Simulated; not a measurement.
# I4Cu2K, PBE: a self-consistent calculation at fixed positions

Program: an electronic-structure code (development build), plane waves with its own PAW datasets. The cell is a known structure type with other elements put in, then strained and with its atoms displaced. It was generated, and needn't be a real material.

## Input

Lengths are in Å, energies in eV and positions fractional. Keys for the starting density, mixing and convergence are left out.

```yaml
crystal:
  lattice:
    - [-0.10354, 6.224651, 0.030473]
    - [6.045074, -0.10354, 0.08333]
    - [2.887033, 3.029935, -6.173946]
  atoms:
    - { symbol: I, position: [0.400448, 0.428908, 0.741093] }
    - { symbol: I, position: [0.60327, 0.140461, 0.255986] }
    - { symbol: I, position: [0.859371, 0.844911, 0.74403] }
    - { symbol: I, position: [0.135688, 0.588657, 0.272951] }
    - { symbol: Cu, position: [0.765833, 0.231216, 0.513097] }
    - { symbol: Cu, position: [0.229716, 0.724482, 0.516986] }
    - { symbol: K, position: [0.986213, 0.005496, 0.012082] }
kpoints:
  mp_grid: { grid: [3, 4, 3], shift: [0.5, 0.0, 0.0] }
magnetization:
  spin_polarized: false
scf:
  occupations: { method: fermi_dirac }
  lower_state_search: "off"
hamiltonian:
  pseudopotentials: { kind: paw }
  xc: pbe
basis:
  ecutwfc: 420
```

## Result

- Free energy: -44841.5917 eV per cell, -6405.9417 eV per atom (its zero depends on the PAW datasets)
- Energy extrapolated to zero smearing: -44841.4907 eV per cell
- Valence electrons: 115
- k-points at the start of the run: 19
- Spin: not polarised

Electrons near each atom are the smooth valence density's integral over a sphere (radii in Å: I 1.40, Cu 1.40, K 1.40). The spheres may overlap, only waves up to 11 Å⁻¹ are summed, and the values aren't ionic charges.

| Atom | Electrons |
|---|---|
| I 1 | 15.12 |
| I 2 | 15.16 |
| I 3 | 15.18 |
| I 4 | 15.17 |
| Cu 5 | 18.30 |
| Cu 6 | 18.45 |
| K 7 | 8.06 |

Long-wave Fourier components of the smooth valence density, as its integral over the cell times exp(-iG·r), in electrons:

| h k l | d, Å | Re | Im |
|---|---|---|---|
| 0 0 1 | 6.229 | -31.7 | 2.87 |
| 1 0 0 | 5.590 | 6.63 | 1.24 |
| 1 0 1 | 5.543 | -1.53 | 1.23 |
| 0 1 0 | 5.495 | -1.41 | 1.78 |
| 0 1 1 | 5.378 | 0.09 | -3.46 |
| 1 -1 0 | 4.410 | -25.4 | 6.84 |
| 1 1 1 | 4.262 | -24.0 | -0.42 |
| 1 -1 1 | 3.621 | 36.9 | 38.6 |
| 1 -1 -1 | 3.578 | 38.0 | -45.4 |
| 1 1 0 | 3.562 | 36.2 | 49.2 |
| 1 1 2 | 3.475 | 34.2 | -45.5 |
| 1 0 -1 | 3.471 | 4.95 | 1.84 |
| 0 1 -1 | 3.467 | 15.4 | 1.38 |
| 1 0 2 | 3.437 | 13.9 | 0.29 |

This state isn't known to be the ground state.
